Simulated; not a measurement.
# CrKP2S7, PBEsol: a self-consistent calculation at fixed positions

Program: an electronic-structure code (development build), plane waves with its own PAW datasets. The cell is strained, with displaced atoms. It was generated, and needn't be a real material.

## Input

Lengths are in Å, energies in eV and positions fractional. Keys for the starting density, mixing and convergence are left out.

```yaml
crystal:
  lattice:
    - [4.272575, 4.700469, -0.016644]
    - [4.224852, -4.658075, -0.175773]
    - [1.014782, -0.099308, -6.003171]
  atoms:
    - { symbol: Cr, position: [0.491726, 0.486349, 0.021462] }
    - { symbol: K, position: [0.090489, 0.896734, 0.508982] }
    - { symbol: P, position: [0.057629, 0.371016, 0.899075] }
    - { symbol: P, position: [0.653265, 0.944561, 0.078471] }
    - { symbol: S, position: [0.806933, 0.465107, 0.76759] }
    - { symbol: S, position: [0.52676, 0.189496, 0.224564] }
    - { symbol: S, position: [0.522946, 0.857898, 0.829838] }
    - { symbol: S, position: [0.160883, 0.497239, 0.179819] }
    - { symbol: S, position: [0.310154, 0.366789, 0.716823] }
    - { symbol: S, position: [0.637254, 0.678162, 0.294439] }
    - { symbol: S, position: [0.998827, 0.044787, 0.995404] }
kpoints:
  mp_grid: { grid: [3, 3, 3], shift: [0.0, 0.0, 0.5] }
magnetization:
  spin_polarized: false
scf:
  occupations: { method: gaussian, width: 0.043 }
  lower_state_search: "off"
hamiltonian:
  pseudopotentials: { kind: paw }
  xc: pbesol
basis:
  ecutwfc: 420
```

## Result

- Free energy: -12543.5343 eV per cell, -1140.3213 eV per atom (its zero depends on the PAW datasets)
- Energy extrapolated to zero smearing: -12543.5261 eV per cell
- Valence electrons: 75
- k-points at the start of the run: 14
- Spin: not polarised

Electrons near each atom are the smooth valence density's integral over a sphere (radii in Å: Cr 1.40, K 1.40, P 1.39, S 1.32). The spheres may overlap, only waves up to 11 Å⁻¹ are summed, and the values aren't ionic charges.

| Atom | Electrons |
|---|---|
| Cr 1 | 13.86 |
| K 2 | 7.81 |
| P 3 | 6.04 |
| P 4 | 5.75 |
| S 5 | 5.55 |
| S 6 | 5.55 |
| S 7 | 5.57 |
| S 8 | 5.42 |
| S 9 | 5.66 |
| S 10 | 5.53 |
| S 11 | 5.55 |

Long-wave Fourier components of the smooth valence density, as its integral over the cell times exp(-iG·r), in electrons:

| h k l | d, Å | Re | Im |
|---|---|---|---|
| 1 0 0 | 6.278 | -10.3 | -1.74 |
| 0 1 0 | 6.178 | -11.1 | -0.47 |
| 0 0 1 | 5.976 | 19.5 | -0.70 |
| 0 1 1 | 4.695 | -9.19 | -7.84 |
| 1 -1 0 | 4.677 | 15.1 | 3.07 |
| 1 0 1 | 4.611 | -10.7 | 9.13 |
| 1 1 0 | 4.173 | 6.47 | 1.83 |
| 1 0 -1 | 4.092 | -13.8 | -1.85 |
| 0 1 -1 | 3.983 | -13.1 | -5.20 |
| 1 1 1 | 3.773 | 9.79 | -0.97 |
| 1 -1 -1 | 3.747 | 7.11 | 13.1 |
| 1 -1 1 | 3.623 | 6.45 | 9.57 |
| 1 1 -1 | 3.153 | -2.26 | 2.42 |
| 2 0 0 | 3.139 | 14.8 | -9.75 |

This state isn't known to be the ground state.
